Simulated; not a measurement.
# Hg3Sm3Pt6, a composed functional: a self-consistent calculation at fixed positions

Program: an electronic-structure code (development build), plane waves with its own PAW datasets. The cell is a known structure type with other elements put in, at an estimated volume. It was generated, and needn't be a real material.

## Input

Lengths are in Å, energies in eV and positions fractional. Keys for the starting density, mixing and convergence are left out.

```yaml
crystal:
  lattice:
    - [4.03300938, 0.0, 0.0]
    - [-2.01650519, 3.49269398, 0.0]
    - [0.0, 0.0, 19.98090574]
  atoms:
    - { symbol: Hg, position: [0.375, 0.0, 0.6667] }
    - { symbol: Hg, position: [0.0, 0.375, 0.33337] }
    - { symbol: Hg, position: [0.625, 0.625, 3.0e-05] }
    - { symbol: Sm, position: [0.371, 0.0, 0.1667] }
    - { symbol: Sm, position: [0.0, 0.371, 0.83337] }
    - { symbol: Sm, position: [0.629, 0.629, 0.50003] }
    - { symbol: Pt, position: [0.631, 0.628, 0.103] }
    - { symbol: Pt, position: [0.372, 0.003, 0.76967] }
    - { symbol: Pt, position: [0.997, 0.369, 0.43633] }
    - { symbol: Pt, position: [0.628, 0.631, 0.897] }
    - { symbol: Pt, position: [0.003, 0.372, 0.23033] }
    - { symbol: Pt, position: [0.369, 0.997, 0.56367] }
kpoints:
  mp_grid: { grid: [5, 5, 1], shift: [0.0, 0.0, 0.5] }
magnetization:
  spin_polarized: false
scf:
  occupations: { method: fermi_dirac }
  lower_state_search: "off"
hamiltonian:
  pseudopotentials: { kind: paw }
  xc: { exchange: { pbe: 0.45, b88: 0.55 }, correlation: lda }
basis:
  ecutwfc: 420
```

## Result

- Free energy: -142572.7225 eV per cell, -11881.0602 eV per atom (its zero depends on the PAW datasets)
- Energy extrapolated to zero smearing: -142572.0162 eV per cell
- Valence electrons: 216
- k-points at the start of the run: 5
- Spin: not polarised

Electrons near each atom are the smooth valence density's integral over a sphere (radii in Å: Hg 1.40, Sm 1.40, Pt 1.40). The spheres may overlap, only waves up to 11 Å⁻¹ are summed, and the values aren't ionic charges.

| Atom | Electrons |
|---|---|
| Hg 1 | 19.97 |
| Hg 2 | 19.98 |
| Hg 3 | 19.97 |
| Sm 4 | 14.28 |
| Sm 5 | 14.28 |
| Sm 6 | 14.28 |
| Pt 7 | 17.87 |
| Pt 8 | 17.87 |
| Pt 9 | 17.87 |
| Pt 10 | 17.86 |
| Pt 11 | 17.86 |
| Pt 12 | 17.86 |

Long-wave Fourier components of the smooth valence density, as its integral over the cell times exp(-iG·r), in electrons:

| h k l | d, Å | Re | Im |
|---|---|---|---|
| 0 0 3 | 6.660 | -22.6 | -0.01 |
| 0 1 0 | 3.493 | -18.8 | 0.00 |
| 1 -1 0 | 3.493 | -18.8 | 0.00 |
| 1 0 0 | 3.493 | -18.8 | 0.00 |
| 0 1 1 | 3.441 | -34.5 | 59.9 |
| 0 1 -1 | 3.441 | -5.58 | -9.67 |
| 1 -1 1 | 3.441 | 69.1 | 0.00 |
| 1 -1 -1 | 3.441 | 11.2 | 0.00 |
| 1 0 1 | 3.441 | -5.59 | -9.67 |
| 1 0 -1 | 3.441 | -34.5 | 59.9 |
| 0 0 6 | 3.330 | 16.5 | -0.09 |
| 0 1 2 | 3.297 | -6.42 | -11.1 |
| 0 1 -2 | 3.297 | -43.2 | 74.7 |
| 1 -1 2 | 3.297 | 12.8 | 0.00 |

This state isn't known to be the ground state.
